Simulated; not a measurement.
# Bi2Fe2O6, r2SCAN +U: a self-consistent calculation at fixed positions

Program: an electronic-structure code (development build), plane waves with its own PAW datasets. The cell is a slab in vacuum. It was generated, and needn't be a real material.

## Input

Lengths are in Å, energies in eV and positions fractional. Keys for the starting density, mixing and convergence are left out.

```yaml
crystal:
  lattice:
    - [5.883887, 0.0, 0.0]
    - [-2.848259, 5.01361, 0.0]
    - [0.0, 0.0, 20.87577926]
  atoms:
    - { symbol: Bi, position: [0.854573, 0.11938, 0.47020348] }
    - { symbol: Bi, position: [0.23984, 0.817107, 0.58499561] }
    - { symbol: Fe, position: [0.505124, 0.406548, 0.51736967], spin: 4.0 }
    - { symbol: Fe, position: [0.129941, 0.754665, 0.40717043], spin: 4.0 }
    - { symbol: O, position: [0.571538, 0.725633, 0.59282957] }
    - { symbol: O, position: [0.60827, 0.228052, 0.56271388] }
    - { symbol: O, position: [0.760059, 0.612821, 0.4602799] }
    - { symbol: O, position: [0.21533, 0.571037, 0.47173564] }
    - { symbol: O, position: [0.245366, 0.095994, 0.44556519] }
    - { symbol: O, position: [0.103537, 0.178696, 0.57627786] }
kpoints:
  mp_grid: { grid: [4, 4, 1], shift: [0.5, 0.5, 0.0] }
magnetization:
  spin_polarized: true
scf:
  occupations: { method: fermi_dirac, width: 0.0128 }
hamiltonian:
  pseudopotentials: { kind: paw }
  xc: r2scan
  hubbard:
    projectors: all-electron-ortho-atomic
    sites: [{ species: Fe, l: d, u: 4.5, j: 0.56 }]
efield:
  axis: 3
  dipole_correction: true
basis:
  ecutwfc: 500
```

## Result

- Free energy: -37192.1919 eV per cell, -3719.2192 eV per atom (its zero depends on the PAW datasets)
- Energy extrapolated to zero smearing: -37192.1919 eV per cell
- Valence electrons: 98
- k-points at the start of the run: 8
- Spin: collinear
- Total spin moment of the cell: about 0.0 μB

Electrons near each atom are the smooth valence density's integral over a sphere (radii in Å: Bi 1.40, Fe 1.40, O 0.95). The spheres may overlap, only waves up to 11 Å⁻¹ are summed, and the values aren't ionic charges. The spin moments are the program's own, from other spheres that don't overlap.

| Atom | Electrons | Spin moment, μB |
|---|---|---|
| Bi 1 | 12.40 | 0.01 |
| Bi 2 | 12.43 | 0.01 |
| Fe 3 | 15.94 | 3.58 |
| Fe 4 | 15.37 | -3.20 |
| O 5 | 5.42 | -0.43 |
| O 6 | 5.69 | 0.11 |
| O 7 | 5.63 | 0.15 |
| O 8 | 5.58 | -0.01 |
| O 9 | 5.61 | 0.01 |
| O 10 | 5.39 | -0.44 |

Long-wave Fourier components of the smooth valence density, as its integral over the cell times exp(-iG·r), in electrons:

| h k l | d, Å | Re | Im |
|---|---|---|---|
| 0 0 1 | 20.876 | -89.3 | 1.64 |
| 0 0 2 | 10.438 | 66.1 | -2.17 |
| 0 0 3 | 6.959 | -36.0 | 1.03 |
| 0 0 4 | 5.219 | 7.73 | 1.60 |
| 1 0 0 | 5.116 | 0.17 | -14.7 |
| 1 -1 0 | 5.033 | -2.16 | -12.8 |
| 0 1 0 | 5.014 | -0.47 | 6.51 |
| 1 0 1 | 4.969 | 0.00 | 1.51 |
| 1 0 -1 | 4.969 | 1.78 | 21.8 |
| 1 -1 1 | 4.893 | -3.62 | 13.9 |
| 1 -1 -1 | 4.893 | 4.15 | 8.29 |
| 0 1 1 | 4.875 | 4.92 | -2.47 |
| 0 1 -1 | 4.875 | -1.85 | -3.82 |
| 1 0 2 | 4.594 | -2.43 | 13.9 |

This state isn't known to be the ground state.
